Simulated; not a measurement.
# Au2Ca2, a composed functional: a self-consistent calculation at fixed positions

Program: an electronic-structure code (development build), plane waves with its own PAW datasets. The cell is a known structure type with other elements put in, then strained and with its atoms displaced. It was generated, and needn't be a real material.

## Input

Lengths are in Å, energies in eV and positions fractional. Keys for the starting density, mixing and convergence are left out.

```yaml
crystal:
  lattice:
    - [4.086839, -0.021141, -0.081364]
    - [2.073162, -5.614521, 0.010765]
    - [0.092731, 0.041678, -4.622368]
  atoms:
    - { symbol: Au, position: [0.416833, 0.165045, 0.962999] }
    - { symbol: Au, position: [0.505383, 0.819588, 0.456641] }
    - { symbol: Ca, position: [0.153167, 0.695438, 0.004408] }
    - { symbol: Ca, position: [0.828729, 0.364154, 0.597468] }
kpoints:
  mp_grid: { grid: [5, 3, 4], shift: [0.0, 0.5, 0.0] }
magnetization:
  spin_polarized: false
scf:
  occupations: { method: fermi_dirac }
  lower_state_search: "off"
hamiltonian:
  pseudopotentials: { kind: paw }
  xc: { exchange: rpbe, correlation: pbe }
basis:
  ecutwfc: 420
```

## Result

- Free energy: -29971.5703 eV per cell, -7492.8926 eV per atom (its zero depends on the PAW datasets)
- Energy extrapolated to zero smearing: -29971.5351 eV per cell
- Valence electrons: 58
- k-points at the start of the run: 31
- Spin: not polarised

Electrons near each atom are the smooth valence density's integral over a sphere (radii in Å: Au 1.40, Ca 1.40). The spheres may overlap, only waves up to 11 Å⁻¹ are summed, and the values aren't ionic charges.

| Atom | Electrons |
|---|---|
| Au 1 | 17.83 |
| Au 2 | 17.86 |
| Ca 3 | 8.47 |
| Ca 4 | 8.52 |

Long-wave Fourier components of the smooth valence density, as its integral over the cell times exp(-iG·r), in electrons:

| h k l | d, Å | Re | Im |
|---|---|---|---|
| 0 1 0 | 5.603 | 7.26 | 2.27 |
| 0 0 1 | 4.619 | 1.50 | 3.47 |
| 1 1 0 | 3.851 | -12.3 | -6.43 |
| 1 0 0 | 3.824 | -19.2 | -6.15 |
| 0 1 -1 | 3.597 | -6.48 | -10.9 |
| 0 1 1 | 3.532 | 11.3 | -15.3 |
| 1 0 1 | 3.011 | 0.97 | -12.5 |
| 1 1 1 | 3.005 | -4.23 | 24.6 |
| 1 1 -1 | 2.913 | -2.11 | 23.8 |
| 1 0 -1 | 2.884 | 3.77 | -16.4 |
| 0 2 0 | 2.801 | -17.4 | 0.69 |
| 1 2 0 | 2.772 | -3.29 | 5.63 |
| 1 -1 0 | 2.741 | -14.2 | -3.30 |
| 0 2 -1 | 2.415 | -2.76 | -21.5 |

This state isn't known to be the ground state.
